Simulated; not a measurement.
# Sr2Te4, PBE: a self-consistent calculation at fixed positions

Program: an electronic-structure code (development build), plane waves with its own PAW datasets. The cell is a known structure type with other elements put in, then strained and with its atoms displaced. It was generated, and needn't be a real material.

## Input

Lengths are in Å, energies in eV and positions fractional. Keys for the starting density, mixing and convergence are left out.

```yaml
crystal:
  lattice:
    - [-2.554984, 4.068591, 4.583035]
    - [5.236092, -0.01189, 0.082806]
    - [2.536039, 3.981776, -4.514889]
  atoms:
    - { symbol: Sr, position: [0.802457, 0.547807, 0.699817] }
    - { symbol: Sr, position: [0.229508, 0.461311, 0.312269] }
    - { symbol: Te, position: [0.18363, 0.159835, 0.915214] }
    - { symbol: Te, position: [0.624426, 0.177286, 0.299319] }
    - { symbol: Te, position: [0.786381, 0.840793, 0.082815] }
    - { symbol: Te, position: [0.415018, 0.861283, 0.701569] }
kpoints:
  mp_grid: { grid: [3, 4, 3], shift: [0.5, 0.5, 0.0] }
magnetization:
  spin_polarized: false
scf:
  occupations: { method: fermi_dirac }
  lower_state_search: "off"
hamiltonian:
  pseudopotentials: { kind: paw }
  xc: pbe
basis:
  ecutwfc: 420
```

## Result

- Free energy: -35012.0638 eV per cell, -5835.3440 eV per atom (its zero depends on the PAW datasets)
- Energy extrapolated to zero smearing: -35012.0159 eV per cell
- Valence electrons: 84
- k-points at the start of the run: 18
- Spin: not polarised

Electrons near each atom are the smooth valence density's integral over a sphere (radii in Å: Sr 1.40, Te 1.40). The spheres may overlap, only waves up to 11 Å⁻¹ are summed, and the values aren't ionic charges.

| Atom | Electrons |
|---|---|
| Sr 1 | 7.99 |
| Sr 2 | 7.98 |
| Te 3 | 14.13 |
| Te 4 | 14.11 |
| Te 5 | 14.13 |
| Te 6 | 14.12 |

Long-wave Fourier components of the smooth valence density, as its integral over the cell times exp(-iG·r), in electrons:

| h k l | d, Å | Re | Im |
|---|---|---|---|
| 1 0 0 | 6.102 | -9.42 | 3.15 |
| 0 0 1 | 6.002 | 10.0 | 0.40 |
| 0 1 0 | 4.610 | 14.0 | -1.35 |
| 1 0 -1 | 4.588 | -2.34 | -0.15 |
| 1 -1 -1 | 4.486 | 19.8 | 2.01 |
| 1 -1 0 | 4.398 | 1.03 | 2.26 |
| 0 1 1 | 4.378 | -0.61 | 2.88 |
| 1 0 1 | 4.025 | 24.3 | 0.98 |
| 1 1 0 | 3.225 | -15.7 | -0.97 |
| 0 1 -1 | 3.203 | 19.1 | -1.44 |
| 2 -1 -1 | 3.148 | -12.9 | -0.94 |
| 1 -1 -2 | 3.113 | 22.3 | 0.48 |
| 2 0 0 | 3.051 | -18.6 | -2.35 |
| 1 1 1 | 3.038 | 23.2 | -6.12 |

This state isn't known to be the ground state.
